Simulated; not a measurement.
# Y6Li2C6, a composed functional: a self-consistent calculation at fixed positions

Program: an electronic-structure code (development build), plane waves with its own PAW datasets. The cell is a known structure type with other elements put in, at an estimated volume. It was generated, and needn't be a real material.

## Input

Lengths are in Å, energies in eV and positions fractional. Keys for the starting density, mixing and convergence are left out.

```yaml
crystal:
  lattice:
    - [7.023914, 0.0, 0.0]
    - [0.0, 3.563845, 0.0]
    - [0.0, 0.0, 9.956111]
  atoms:
    - { symbol: "Y", position: [0.49213, 0.5, 0.19895] }
    - { symbol: "Y", position: [0.00787, 0.5, 0.19895] }
    - { symbol: "Y", position: [0.99213, 0.5, 0.80105] }
    - { symbol: "Y", position: [0.50787, 0.5, 0.80105] }
    - { symbol: "Y", position: [0.25, 0.0, 0.45824] }
    - { symbol: "Y", position: [0.75, 0.0, 0.54176] }
    - { symbol: Li, position: [0.25, 0.0, 0.0068] }
    - { symbol: Li, position: [0.75, 0.0, 0.9932] }
    - { symbol: C, position: [0.4911, 0.5, 0.5655] }
    - { symbol: C, position: [0.0089, 0.5, 0.5655] }
    - { symbol: C, position: [0.9911, 0.5, 0.4345] }
    - { symbol: C, position: [0.5089, 0.5, 0.4345] }
    - { symbol: C, position: [0.25, 0.0, 0.2093] }
    - { symbol: C, position: [0.75, 0.0, 0.7907] }
kpoints:
  mp_grid: { grid: [3, 5, 2], shift: [0.5, 0.5, 0.5] }
magnetization:
  spin_polarized: false
scf:
  occupations: { method: fermi_dirac }
  lower_state_search: "off"
hamiltonian:
  pseudopotentials: { kind: paw }
  xc: { exchange: r2scan, correlation: pbesol }
basis:
  ecutwfc: 500
```

## Result

- Free energy: -25130.9216 eV per cell, -1795.0658 eV per atom (its zero depends on the PAW datasets)
- Energy extrapolated to zero smearing: -25130.8215 eV per cell
- Valence electrons: 96
- k-points at the start of the run: 6
- Spin: not polarised

Electrons near each atom are the smooth valence density's integral over a sphere (radii in Å: Y 1.40, Li 1.40, C 1.06). The spheres may overlap, only waves up to 11 Å⁻¹ are summed, and the values aren't ionic charges.

| Atom | Electrons |
|---|---|
| Y 1 | 8.94 |
| Y 2 | 8.94 |
| Y 3 | 8.94 |
| Y 4 | 8.94 |
| Y 5 | 8.93 |
| Y 6 | 8.93 |
| Li 7 | 3.04 |
| Li 8 | 3.04 |
| C 9 | 4.30 |
| C 10 | 4.30 |
| C 11 | 4.30 |
| C 12 | 4.30 |
| C 13 | 3.74 |
| C 14 | 3.74 |

Long-wave Fourier components of the smooth valence density, as its integral over the cell times exp(-iG·r), in electrons:

| h k l | d, Å | Re | Im |
|---|---|---|---|
| 0 0 1 | 9.956 | -13.2 | 0.00 |
| 1 0 1 | 5.739 | -13.1 | 0.00 |
| 1 0 -1 | 5.739 | 13.1 | 0.00 |
| 0 0 2 | 4.978 | -4.36 | 0.00 |
| 1 0 2 | 4.061 | 2.14 | 0.00 |
| 1 0 -2 | 4.061 | -2.14 | 0.00 |
| 0 1 0 | 3.564 | -13.5 | 0.00 |
| 2 0 0 | 3.512 | 13.0 | 0.00 |
| 0 1 1 | 3.355 | -3.51 | 0.00 |
| 0 1 -1 | 3.355 | -3.51 | 0.00 |
| 0 0 3 | 3.319 | -30.4 | 0.00 |
| 2 0 1 | 3.312 | 3.25 | 0.00 |
| 2 0 -1 | 3.312 | 3.25 | 0.00 |
| 1 1 1 | 3.028 | -6.95 | 0.00 |

This state isn't known to be the ground state.
